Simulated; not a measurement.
# F4S4Hg6, r2SCAN: a self-consistent calculation at fixed positions

Program: an electronic-structure code (development build), plane waves with its own PAW datasets. The cell matches entry 1528807 of the Crystallography Open Database, at 1.023 times its volume per atom.

## Input

Lengths are in Å, energies in eV and positions fractional. Keys for the starting density, mixing and convergence are left out.

```yaml
crystal:
  lattice:
    - [-4.101291, 4.101291, 4.101291]
    - [4.101291, -4.101291, 4.101291]
    - [4.101291, 4.101291, -4.101291]
  atoms:
    - { symbol: F, position: [0.08, 0.08, 0.08] }
    - { symbol: F, position: [0.5, 0.0, 0.42] }
    - { symbol: F, position: [0.42, 0.5, 0.0] }
    - { symbol: F, position: [0.0, 0.42, 0.5] }
    - { symbol: S, position: [0.576, 0.576, 0.576] }
    - { symbol: S, position: [0.5, 0.0, 0.924] }
    - { symbol: S, position: [0.924, 0.5, 0.0] }
    - { symbol: S, position: [0.0, 0.924, 0.5] }
    - { symbol: Hg, position: [0.25, 0.578, 0.328] }
    - { symbol: Hg, position: [0.75, 0.922, 0.172] }
    - { symbol: Hg, position: [0.328, 0.25, 0.578] }
    - { symbol: Hg, position: [0.172, 0.75, 0.922] }
    - { symbol: Hg, position: [0.578, 0.328, 0.25] }
    - { symbol: Hg, position: [0.922, 0.172, 0.75] }
kpoints:
  mp_grid: { grid: [3, 3, 3], shift: [0.0, 0.0, 0.0] }
magnetization:
  spin_polarized: false
scf:
  occupations: { method: fermi_dirac }
  lower_state_search: "off"
hamiltonian:
  pseudopotentials: { kind: paw }
  xc: r2scan
basis:
  ecutwfc: 500
```

## Result

- Free energy: -89830.1773 eV per cell, -6416.4412 eV per atom (its zero depends on the PAW datasets)
- Energy extrapolated to zero smearing: -89830.1773 eV per cell
- Valence electrons: 172
- k-points at the start of the run: 4
- Spin: not polarised

Electrons near each atom are the smooth valence density's integral over a sphere (radii in Å: F 0.96, S 1.32, Hg 1.40). The spheres may overlap, only waves up to 11 Å⁻¹ are summed, and the values aren't ionic charges.

| Atom | Electrons |
|---|---|
| F 1 | 6.66 |
| F 2 | 6.66 |
| F 3 | 6.66 |
| F 4 | 6.66 |
| S 5 | 5.40 |
| S 6 | 5.40 |
| S 7 | 5.40 |
| S 8 | 5.40 |
| Hg 9 | 18.55 |
| Hg 10 | 18.55 |
| Hg 11 | 18.55 |
| Hg 12 | 18.55 |
| Hg 13 | 18.55 |
| Hg 14 | 18.55 |

Long-wave Fourier components of the smooth valence density, as its integral over the cell times exp(-iG·r), in electrons:

| h k l | d, Å | Re | Im |
|---|---|---|---|
| 0 0 1 | 5.800 | 0.00 | -16.3 |
| 0 1 0 | 5.800 | 0.00 | -16.3 |
| 0 1 -1 | 5.800 | 0.00 | 16.3 |
| 1 0 0 | 5.800 | 0.00 | -16.3 |
| 1 0 -1 | 5.800 | 0.00 | -16.3 |
| 1 -1 0 | 5.800 | 0.00 | 16.3 |
| 1 1 -1 | 4.101 | -8.58 | 0.00 |
| 1 -1 1 | 4.101 | -8.58 | 0.00 |
| 1 -1 -1 | 4.101 | -8.58 | 0.00 |
| 0 1 1 | 3.349 | 18.5 | 29.3 |
| 0 1 -2 | 3.349 | 18.5 | 29.3 |
| 0 2 -1 | 3.349 | -18.5 | 29.3 |
| 1 0 1 | 3.349 | 18.5 | 29.3 |
| 1 0 -2 | 3.349 | -18.5 | -29.3 |

This state isn't known to be the ground state.
